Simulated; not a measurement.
# Pd12Cm4, PBE: a self-consistent calculation at fixed positions

Program: an electronic-structure code (development build), plane waves with its own PAW datasets. The cell is strained, with displaced atoms. It was generated, and needn't be a real material.

## Input

Lengths are in Å, energies in eV and positions fractional. Keys for the starting density, mixing and convergence are left out.

```yaml
crystal:
  lattice:
    - [8.381048, 4.048406, -0.047471]
    - [-0.044695, 8.186204, 0.018869]
    - [-0.028452, 0.009434, 4.195966]
  atoms:
    - { symbol: Pd, position: [0.001513, 0.238049, 0.530221], spin: 1.0 }
    - { symbol: Pd, position: [0.992446, 0.768076, 0.489586], spin: -1.0 }
    - { symbol: Pd, position: [0.498256, 0.005044, 0.463996], spin: 1.0 }
    - { symbol: Pd, position: [0.502852, 0.502802, 0.50195], spin: -1.0 }
    - { symbol: Pd, position: [0.25765, 0.374218, 0.502757], spin: 1.0 }
    - { symbol: Pd, position: [0.251308, 0.868997, 0.485188], spin: -1.0 }
    - { symbol: Pd, position: [0.749774, 0.126738, 0.486369], spin: 1.0 }
    - { symbol: Pd, position: [0.757413, 0.627763, 0.504875], spin: -1.0 }
    - { symbol: Pd, position: [0.261839, 0.114975, 0.014014], spin: 1.0 }
    - { symbol: Pd, position: [0.25336, 0.617697, 0.015153], spin: -1.0 }
    - { symbol: Pd, position: [0.758947, 0.349978, 0.982885], spin: 1.0 }
    - { symbol: Pd, position: [0.757519, 0.870339, 0.01267], spin: -1.0 }
    - { symbol: Cm, position: [0.017806, 0.981052, 0.994877], spin: 7.0 }
    - { symbol: Cm, position: [0.998751, 0.48626, 0.976501], spin: -7.0 }
    - { symbol: Cm, position: [0.499247, 0.241758, 0.999327], spin: 7.0 }
    - { symbol: Cm, position: [0.504101, 0.759872, 0.992263], spin: -7.0 }
kpoints:
  mp_grid: { grid: [2, 3, 4], shift: [0.5, 0.0, 0.5] }
magnetization:
  spin_polarized: true
scf:
  occupations: { method: fermi_dirac }
  lower_state_search: "off"
hamiltonian:
  pseudopotentials: { kind: paw }
  xc: pbe
basis:
  ecutwfc: 420
```

## Result

- Free energy: -148463.2632 eV per cell, -9278.9539 eV per atom (its zero depends on the PAW datasets)
- Energy extrapolated to zero smearing: -148463.1374 eV per cell
- Valence electrons: 288
- k-points at the start of the run: 12
- Spin: collinear

Electrons near each atom are the smooth valence density's integral over a sphere (radii in Å: Pd 1.40, Cm 1.40). The spheres may overlap, only waves up to 11 Å⁻¹ are summed, and the values aren't ionic charges. The spin moments are the program's own, from other spheres that don't overlap.

| Atom | Electrons | Spin moment, μB |
|---|---|---|
| Pd 1 | 17.32 | -0.01 |
| Pd 2 | 17.33 | 0.02 |
| Pd 3 | 17.38 | 0.00 |
| Pd 4 | 17.26 | 0.00 |
| Pd 5 | 17.28 | 0.01 |
| Pd 6 | 17.34 | 0.01 |
| Pd 7 | 17.31 | 0.02 |
| Pd 8 | 17.29 | -0.04 |
| Pd 9 | 17.36 | 0.00 |
| Pd 10 | 17.30 | 0.01 |
| Pd 11 | 17.29 | 0.00 |
| Pd 12 | 17.33 | 0.00 |
| Cm 13 | 15.59 | 6.55 |
| Cm 14 | 15.49 | -6.58 |
| Cm 15 | 15.56 | 6.54 |
| Cm 16 | 15.51 | -6.60 |

Long-wave Fourier components of the smooth valence density, as its integral over the cell times exp(-iG·r), in electrons:

| h k l | d, Å | Re | Im |
|---|---|---|---|
| 1 0 0 | 8.402 | -0.17 | -0.58 |
| 0 1 0 | 7.390 | 6.40 | -0.49 |
| 1 1 0 | 7.328 | 1.15 | 1.82 |
| 1 -1 0 | 4.646 | -0.16 | -2.06 |
| 2 1 0 | 4.600 | 3.31 | -2.31 |
| 2 0 0 | 4.201 | -6.80 | 6.33 |
| 0 0 1 | 4.196 | -6.48 | -2.41 |
| 1 2 0 | 4.093 | -6.68 | -1.19 |
| 1 0 -1 | 3.774 | 3.10 | -7.82 |
| 1 0 1 | 3.734 | -3.06 | 4.62 |
| 0 2 0 | 3.695 | -3.81 | 4.09 |
| 0 1 1 | 3.664 | 5.95 | -8.84 |
| 2 2 0 | 3.664 | 3.67 | 1.77 |
| 1 1 -1 | 3.644 | -8.89 | -2.17 |

This state isn't known to be the ground state. An open f shell has many self-consistent states, and a run often ends in a higher one.
